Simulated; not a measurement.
# Pt4Bi8, r2SCAN with spin-orbit coupling: a self-consistent calculation at fixed positions

Program: an electronic-structure code (development build), plane waves with its own PAW datasets. The cell is strained, with displaced atoms. It was generated, and needn't be a real material.

## Input

Lengths are in Å, energies in eV and positions fractional. Keys for the starting density, mixing and convergence are left out.

```yaml
crystal:
  lattice:
    - [6.496511, 0.056198, -0.088909]
    - [0.056198, 7.092293, -0.028931]
    - [-0.088909, -0.028931, 6.671695]
  atoms:
    - { symbol: Pt, position: [0.995147, 0.987127, 0.003322] }
    - { symbol: Pt, position: [0.477862, 0.974335, 0.515355] }
    - { symbol: Pt, position: [0.511034, 0.509143, 0.97367] }
    - { symbol: Pt, position: [0.03519, 0.488744, 0.476679] }
    - { symbol: Bi, position: [0.365601, 0.352611, 0.36031] }
    - { symbol: Bi, position: [0.108833, 0.645471, 0.842246] }
    - { symbol: Bi, position: [0.856754, 0.08426, 0.622369] }
    - { symbol: Bi, position: [0.645315, 0.847734, 0.127052] }
    - { symbol: Bi, position: [0.578547, 0.624879, 0.603383] }
    - { symbol: Bi, position: [0.834809, 0.367692, 0.149241] }
    - { symbol: Bi, position: [0.073842, 0.846801, 0.37022] }
    - { symbol: Bi, position: [0.39177, 0.130427, 0.84648] }
kpoints:
  mp_grid: { grid: [3, 3, 3], shift: [0.0, 0.0, 0.0] }
magnetization:
  noncollinear: true
  spin_orbit: true
scf:
  occupations: { method: fermi_dirac }
hamiltonian:
  pseudopotentials: { kind: paw_fr }
  xc: r2scan
basis:
  ecutwfc: 500
```

## Result

- Free energy: -149065.8348 eV per cell, -12422.1529 eV per atom (its zero depends on the PAW datasets)
- Energy extrapolated to zero smearing: -149065.7400 eV per cell
- Valence electrons: 192
- k-points at the start of the run: 14
- Spin: spinor wavefunctions, with every site's spin moment under 0.01 μB

Electrons near each atom are the smooth valence density's integral over a sphere (radii in Å: Pt 1.40, Bi 1.40). The spheres may overlap, only waves up to 11 Å⁻¹ are summed, and the values aren't ionic charges.

| Atom | Electrons |
|---|---|
| Pt 1 | 17.07 |
| Pt 2 | 17.16 |
| Pt 3 | 17.10 |
| Pt 4 | 17.18 |
| Bi 5 | 13.02 |
| Bi 6 | 12.91 |
| Bi 7 | 12.98 |
| Bi 8 | 12.96 |
| Bi 9 | 13.00 |
| Bi 10 | 12.96 |
| Bi 11 | 13.04 |
| Bi 12 | 12.94 |

Long-wave Fourier components of the smooth valence density, as the integral over the cell of the density times exp(-iG·r), in electrons:

| h k l | d, Å | Re | Im |
|---|---|---|---|
| 0 1 0 | 7.091 | 1.11 | 8.45 |
| 0 0 1 | 6.670 | -5.50 | 0.74 |
| 1 0 0 | 6.494 | -1.91 | 1.63 |
| 0 1 -1 | 4.878 | 2.55 | -5.80 |
| 0 1 1 | 4.839 | -2.20 | 4.89 |
| 1 1 0 | 4.829 | 3.24 | 8.96 |
| 1 -1 0 | 4.751 | 6.31 | 0.62 |
| 1 0 -1 | 4.717 | -6.34 | 17.3 |
| 1 0 1 | 4.591 | 5.53 | 0.44 |
| 1 1 -1 | 3.960 | 29.7 | -5.33 |
| 1 -1 -1 | 3.896 | 27.2 | -6.06 |
| 1 1 1 | 3.865 | 24.9 | 0.38 |
| 1 -1 1 | 3.844 | 25.8 | -10.7 |
| 0 2 0 | 3.546 | 40.8 | 6.33 |

This state isn't known to be the ground state.
